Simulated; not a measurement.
# Bi4La2Au2, a composed functional: a self-consistent calculation at fixed positions

Program: an electronic-structure code (development build), plane waves with its own PAW datasets. The cell is strained, with displaced atoms. It was generated, and needn't be a real material.

## Input

Lengths are in Å, energies in eV and positions fractional. Keys for the starting density, mixing and convergence are left out.

```yaml
crystal:
  lattice:
    - [4.521282, -0.039168, 0.060912]
    - [-0.039168, 4.596217, -0.027295]
    - [0.130916, -0.058663, 9.729814]
  atoms:
    - { symbol: Bi, position: [0.231018, 0.234031, 0.811967] }
    - { symbol: Bi, position: [0.740538, 0.728212, 0.171172] }
    - { symbol: La, position: [0.748855, 0.736162, 0.761764] }
    - { symbol: La, position: [0.244735, 0.255894, 0.240214] }
    - { symbol: Bi, position: [0.768718, 0.265732, 0.496875] }
    - { symbol: Bi, position: [0.277885, 0.729775, 0.500922] }
    - { symbol: Au, position: [0.754728, 0.245742, 0.992662] }
    - { symbol: Au, position: [0.261952, 0.757068, 0.002893] }
kpoints:
  mp_grid: { grid: [4, 4, 2], shift: [0.5, 0.0, 0.0] }
magnetization:
  spin_polarized: false
scf:
  occupations: { method: fermi_dirac }
  lower_state_search: "off"
hamiltonian:
  pseudopotentials: { kind: paw }
  xc: { exchange: b88, correlation: lyp }
basis:
  ecutwfc: 420
```

## Result

- Free energy: -88594.0461 eV per cell, -11074.2558 eV per atom (its zero depends on the PAW datasets)
- Energy extrapolated to zero smearing: -88593.9892 eV per cell
- Valence electrons: 120
- k-points at the start of the run: 16
- Spin: not polarised

Electrons near each atom are the smooth valence density's integral over a sphere (radii in Å: Bi 1.40, La 1.40, Au 1.40). The spheres may overlap, only waves up to 11 Å⁻¹ are summed, and the values aren't ionic charges.

| Atom | Electrons |
|---|---|
| Bi 1 | 13.06 |
| Bi 2 | 13.09 |
| La 3 | 8.32 |
| La 4 | 8.31 |
| Bi 5 | 12.99 |
| Bi 6 | 12.99 |
| Au 7 | 18.01 |
| Au 8 | 18.01 |

Long-wave Fourier components of the smooth valence density, as its integral over the cell times exp(-iG·r), in electrons:

| h k l | d, Å | Re | Im |
|---|---|---|---|
| 0 0 1 | 9.727 | 21.4 | 0.94 |
| 0 0 2 | 4.863 | 25.5 | -0.15 |
| 0 1 0 | 4.596 | -2.69 | -0.11 |
| 1 0 0 | 4.520 | -0.48 | 0.20 |
| 0 1 -1 | 4.174 | -3.99 | -0.86 |
| 1 0 1 | 4.141 | 5.87 | 2.48 |
| 0 1 1 | 4.136 | 10.1 | 3.02 |
| 1 0 -1 | 4.057 | -5.67 | -0.41 |
| 0 1 -2 | 3.360 | -14.8 | -0.08 |
| 1 0 2 | 3.356 | 8.49 | 2.76 |
| 0 1 2 | 3.321 | 13.7 | 3.04 |
| 1 0 -2 | 3.267 | -11.5 | 0.16 |
| 1 -1 0 | 3.250 | -15.7 | 3.29 |
| 0 0 3 | 3.242 | -10.5 | -1.93 |

This state isn't known to be the ground state.
